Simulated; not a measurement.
# ClLuO3Bi2, PBE with spin-orbit coupling: a self-consistent calculation at fixed positions

Program: an electronic-structure code (development build), plane waves with its own PAW datasets. The cell is a crystal's, with a point defect. It was generated, and needn't be a real material.

## Input

Lengths are in Å, energies in eV and positions fractional. Keys for the starting density, mixing and convergence are left out.

```yaml
crystal:
  lattice:
    - [3.87936, -0.022766, -0.047426]
    - [-0.022766, 3.947115, -0.027739]
    - [-0.109857, -0.064253, 8.884504]
  atoms:
    - { symbol: Cl, position: [0.064046, 0.042384, 0.493896] }
    - { symbol: Lu, position: [0.995954, 0.017471, 0.007786] }
    - { symbol: O, position: [0.93223, 0.452923, 0.86086] }
    - { symbol: O, position: [0.539345, 0.027389, 0.145632] }
    - { symbol: O, position: [0.985355, 0.49582, 0.139231] }
    - { symbol: Bi, position: [0.483335, 0.432966, 0.678616] }
    - { symbol: Bi, position: [0.466736, 0.483506, 0.291655] }
kpoints:
  mp_grid: { grid: [5, 5, 2], shift: [0.5, 0.0, 0.5] }
magnetization:
  noncollinear: true
  spin_orbit: true
scf:
  occupations: { method: fermi_dirac }
hamiltonian:
  pseudopotentials: { kind: paw_fr }
  xc: pbe
basis:
  ecutwfc: 420
```

## Result

- Free energy: -42411.2784 eV per cell, -6058.7541 eV per atom (its zero depends on the PAW datasets)
- Energy extrapolated to zero smearing: -42411.2508 eV per cell
- Valence electrons: 80
- k-points at the start of the run: 25
- Spin: spinor wavefunctions, with every site's spin moment under 0.01 μB

Electrons near each atom are the smooth valence density's integral over a sphere (radii in Å: Cl 1.28, Lu 1.40, O 0.95, Bi 1.40). The spheres may overlap, only waves up to 11 Å⁻¹ are summed, and the values aren't ionic charges.

| Atom | Electrons |
|---|---|
| Cl 1 | 6.22 |
| Lu 2 | 22.95 |
| O 3 | 5.58 |
| O 4 | 5.66 |
| O 5 | 5.65 |
| Bi 6 | 12.74 |
| Bi 7 | 12.67 |

Long-wave Fourier components of the smooth valence density, as its integral over the cell times exp(-iG·r), in electrons:

| h k l | d, Å | Re | Im |
|---|---|---|---|
| 0 0 1 | 8.882 | 18.7 | -6.85 |
| 0 0 2 | 4.441 | 6.18 | -9.91 |
| 0 1 0 | 3.947 | -0.02 | -11.0 |
| 1 0 0 | 3.878 | 9.12 | -0.53 |
| 0 1 -1 | 3.626 | 14.6 | 2.97 |
| 0 1 1 | 3.587 | 20.0 | -4.15 |
| 1 0 -1 | 3.587 | 25.7 | 2.73 |
| 1 0 1 | 3.522 | 23.0 | 8.08 |
| 0 1 -2 | 2.971 | 33.4 | 4.27 |
| 0 0 3 | 2.961 | 14.6 | -1.04 |
| 1 0 -2 | 2.958 | 31.2 | -4.38 |
| 0 1 2 | 2.929 | 29.6 | -3.56 |
| 1 0 2 | 2.886 | 30.4 | 4.91 |
| 1 -1 0 | 2.783 | 20.7 | -0.20 |

This state isn't known to be the ground state.
